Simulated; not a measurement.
# Ru12Sc3, PBE: a self-consistent calculation at fixed positions

Program: an electronic-structure code (development build), plane waves with its own PAW datasets. The cell is a known structure type with other elements put in, at an estimated volume. It was generated, and needn't be a real material.

## Input

Lengths are in Å, energies in eV and positions fractional. Keys for the starting density, mixing and convergence are left out.

```yaml
crystal:
  lattice:
    - [5.042854, 0.0, 0.0]
    - [2.521427, -4.380138, 0.0]
    - [1.846668, 0.0, -10.472962]
  atoms:
    - { symbol: Ru, position: [0.5712, 0.0, 0.8013] }
    - { symbol: Ru, position: [0.4288, 0.0, 0.1987] }
    - { symbol: Ru, position: [0.5706, 0.4986, 0.8007] }
    - { symbol: Ru, position: [0.9308, 0.4986, 0.1993] }
    - { symbol: Ru, position: [0.4294, 0.5014, 0.1993] }
    - { symbol: Ru, position: [0.0692, 0.5014, 0.8007] }
    - { symbol: Sc, position: [0.1263, 0.0, 0.6448] }
    - { symbol: Sc, position: [0.8737, 0.0, 0.3552] }
    - { symbol: Ru, position: [0.3331, 0.3338, 0.0] }
    - { symbol: Ru, position: [0.6669, 0.6662, 0.0] }
    - { symbol: Sc, position: [0.0, 0.0, 0.0] }
    - { symbol: Ru, position: [0.4722, 0.34, 0.5934] }
    - { symbol: Ru, position: [0.1878, 0.34, 0.4066] }
    - { symbol: Ru, position: [0.5278, 0.66, 0.4066] }
    - { symbol: Ru, position: [0.8122, 0.66, 0.5934] }
kpoints:
  mp_grid: { grid: [4, 4, 2], shift: [0.0, 0.0, 0.5] }
magnetization:
  spin_polarized: false
scf:
  occupations: { method: gaussian, width: 0.011 }
  lower_state_search: "off"
hamiltonian:
  pseudopotentials: { kind: paw }
  xc: pbe
basis:
  ecutwfc: 420
```

## Result

- Free energy: -76950.3482 eV per cell, -5130.0232 eV per atom (its zero depends on the PAW datasets)
- Energy extrapolated to zero smearing: -76950.3469 eV per cell
- Valence electrons: 225
- k-points at the start of the run: 10
- Spin: not polarised

Electrons near each atom are the smooth valence density's integral over a sphere (radii in Å: Ru 1.40, Sc 1.40). The spheres may overlap, only waves up to 11 Å⁻¹ are summed, and the values aren't ionic charges.

| Atom | Electrons |
|---|---|
| Ru 1 | 15.58 |
| Ru 2 | 15.58 |
| Ru 3 | 15.60 |
| Ru 4 | 15.60 |
| Ru 5 | 15.60 |
| Ru 6 | 15.60 |
| Sc 7 | 9.63 |
| Sc 8 | 9.63 |
| Ru 9 | 15.51 |
| Ru 10 | 15.51 |
| Sc 11 | 9.52 |
| Ru 12 | 15.27 |
| Ru 13 | 15.27 |
| Ru 14 | 15.27 |
| Ru 15 | 15.27 |

Long-wave Fourier components of the smooth valence density, as its integral over the cell times exp(-iG·r), in electrons:

| h k l | d, Å | Re | Im |
|---|---|---|---|
| 0 0 1 | 10.473 | 6.10 | 0.00 |
| 0 0 2 | 5.237 | -12.5 | 0.00 |
| 0 1 0 | 4.380 | -39.5 | 0.00 |
| 1 0 0 | 4.320 | -29.9 | 0.00 |
| 1 1 0 | 4.320 | -29.9 | 0.00 |
| 1 0 1 | 4.225 | -17.1 | 0.00 |
| 1 1 1 | 4.225 | -17.1 | 0.00 |
| 0 1 1 | 4.041 | 0.12 | 0.00 |
| 0 1 -1 | 4.041 | 0.12 | 0.00 |
| 1 0 -1 | 3.797 | 5.29 | 0.00 |
| 1 1 -1 | 3.797 | 5.29 | 0.00 |
| 1 0 2 | 3.611 | 3.83 | 0.00 |
| 1 1 2 | 3.611 | 3.83 | 0.00 |
| 0 0 3 | 3.491 | -3.31 | 0.00 |

This state isn't known to be the ground state.
